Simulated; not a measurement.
# As4Nb5Pd3Cd, PBE: a self-consistent calculation at fixed positions

Program: an electronic-structure code (development build), plane waves with its own PAW datasets. The cell is a crystal's, with a point defect. It was generated, and needn't be a real material.

## Input

Lengths are in Å, energies in eV and positions fractional. Keys for the starting density, mixing and convergence are left out.

```yaml
crystal:
  lattice:
    - [-0.005482, -0.041538, 3.722737]
    - [5.30146, -5.397168, 1.911098]
    - [5.330511, 5.420737, -1.926219]
  atoms:
    - { symbol: As, position: [0.239106, 0.830653, 0.306634] }
    - { symbol: As, position: [0.062617, 0.703542, 0.821252] }
    - { symbol: As, position: [0.758008, 0.176361, 0.687481] }
    - { symbol: As, position: [0.940461, 0.305269, 0.177309] }
    - { symbol: Nb, position: [0.372816, 0.937812, 0.697085] }
    - { symbol: Nb, position: [0.314615, 0.311702, 0.939993] }
    - { symbol: Nb, position: [0.647243, 0.070277, 0.316244] }
    - { symbol: Nb, position: [0.690689, 0.685, 0.068157] }
    - { symbol: Pd, position: [0.081135, 0.299884, 0.520993] }
    - { symbol: Cd, position: [0.378294, 0.491853, 0.2931] }
    - { symbol: Pd, position: [0.90412, 0.705838, 0.482174] }
    - { symbol: Pd, position: [0.600648, 0.517191, 0.707491] }
    - { symbol: Nb, position: [0.988015, 0.012351, 0.995102] }
kpoints:
  mp_grid: { grid: [5, 3, 3], shift: [0.5, 0.0, 0.0] }
magnetization:
  spin_polarized: false
scf:
  occupations: { method: fermi_dirac }
  lower_state_search: "off"
hamiltonian:
  pseudopotentials: { kind: paw }
  xc: pbe
basis:
  ecutwfc: 420
```

## Result

- Free energy: -71363.4724 eV per cell, -5489.4979 eV per atom (its zero depends on the PAW datasets)
- Energy extrapolated to zero smearing: -71363.3658 eV per cell
- Valence electrons: 199
- k-points at the start of the run: 23
- Spin: not polarised

Electrons near each atom are the smooth valence density's integral over a sphere (radii in Å: As 1.40, Nb 1.40, Pd 1.40, Cd 1.40). The spheres may overlap, only waves up to 11 Å⁻¹ are summed, and the values aren't ionic charges.

| Atom | Electrons |
|---|---|
| As 1 | 14.58 |
| As 2 | 14.56 |
| As 3 | 14.64 |
| As 4 | 14.66 |
| Nb 5 | 11.35 |
| Nb 6 | 11.34 |
| Nb 7 | 11.33 |
| Nb 8 | 11.31 |
| Pd 9 | 17.55 |
| Cd 10 | 19.18 |
| Pd 11 | 17.52 |
| Pd 12 | 17.50 |
| Nb 13 | 11.47 |

Long-wave Fourier components of the smooth valence density, as its integral over the cell times exp(-iG·r), in electrons:

| h k l | d, Å | Re | Im |
|---|---|---|---|
| 0 0 1 | 7.584 | -16.1 | -1.40 |
| 0 1 0 | 7.551 | -16.9 | -0.54 |
| 0 1 -1 | 5.387 | 5.78 | -3.24 |
| 0 1 1 | 5.316 | 5.95 | 2.24 |
| 0 0 2 | 3.792 | -21.4 | 0.70 |
| 0 2 0 | 3.776 | -17.2 | -1.13 |
| 1 1 -1 | 3.542 | 4.30 | -0.10 |
| 1 0 -1 | 3.516 | 9.96 | -0.55 |
| 1 1 0 | 3.510 | 13.8 | 1.56 |
| 1 0 0 | 3.495 | 14.3 | -0.32 |
| 0 1 -2 | 3.407 | 25.8 | -3.47 |
| 0 2 -1 | 3.398 | -11.0 | 1.74 |
| 0 1 2 | 3.371 | -13.4 | -0.86 |
| 0 2 1 | 3.362 | 20.4 | -2.73 |

This state isn't known to be the ground state.
